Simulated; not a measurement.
# P2PrPd2, PBE: a self-consistent calculation at fixed positions

Program: an electronic-structure code (development build), plane waves with its own PAW datasets. The cell is a known structure type with other elements put in, then strained and with its atoms displaced. It was generated, and needn't be a real material.

## Input

Lengths are in Å, energies in eV and positions fractional. Keys for the starting density, mixing and convergence are left out.

```yaml
crystal:
  lattice:
    - [-0.071226, 4.208315, -0.001369]
    - [4.222901, -0.071226, 0.035882]
    - [2.030671, 2.070267, -5.301284]
  atoms:
    - { symbol: P, position: [0.368966, 0.363206, 0.264988] }
    - { symbol: P, position: [0.639638, 0.610951, 0.7427] }
    - { symbol: Pr, position: [0.002492, 0.011935, 0.007828] }
    - { symbol: Pd, position: [0.777236, 0.254209, 0.491152] }
    - { symbol: Pd, position: [0.227559, 0.731191, 0.490408] }
kpoints:
  mp_grid: { grid: [5, 5, 4], shift: [0.5, 0.5, 0.0] }
magnetization:
  spin_polarized: false
scf:
  occupations: { method: fermi_dirac }
  lower_state_search: "off"
hamiltonian:
  pseudopotentials: { kind: paw }
  xc: pbe
basis:
  ecutwfc: 420
```

## Result

- Free energy: -22395.3386 eV per cell, -4479.0677 eV per atom (its zero depends on the PAW datasets)
- Energy extrapolated to zero smearing: -22395.0931 eV per cell
- Valence electrons: 59
- k-points at the start of the run: 51
- Spin: not polarised

Electrons near each atom are the smooth valence density's integral over a sphere (radii in Å: P 1.39, Pr 1.40, Pd 1.40). The spheres may overlap, only waves up to 11 Å⁻¹ are summed, and the values aren't ionic charges.

| Atom | Electrons |
|---|---|
| P 1 | 4.74 |
| P 2 | 4.61 |
| Pr 3 | 10.33 |
| Pd 4 | 17.51 |
| Pd 5 | 17.52 |

Long-wave Fourier components of the smooth valence density, as its integral over the cell times exp(-iG·r), in electrons:

| h k l | d, Å | Re | Im |
|---|---|---|---|
| 0 0 1 | 5.318 | -21.9 | -2.26 |
| 0 1 0 | 3.946 | 1.68 | -1.00 |
| 1 0 1 | 3.912 | -0.65 | -0.50 |
| 1 0 0 | 3.911 | 8.27 | -0.08 |
| 0 1 1 | 3.900 | 6.01 | -0.96 |
| 1 -1 0 | 3.031 | -14.2 | 1.38 |
| 1 1 1 | 2.930 | -13.6 | -2.64 |
| 0 1 -1 | 2.738 | 8.42 | 0.07 |
| 1 0 2 | 2.711 | 10.2 | -0.35 |
| 1 0 -1 | 2.711 | 3.62 | 0.41 |
| 0 1 2 | 2.692 | 5.12 | -1.03 |
| 0 0 2 | 2.659 | 22.7 | 2.11 |
| 1 -1 1 | 2.647 | 25.4 | -0.02 |
| 1 -1 -1 | 2.619 | 24.6 | -1.93 |

This state isn't known to be the ground state.
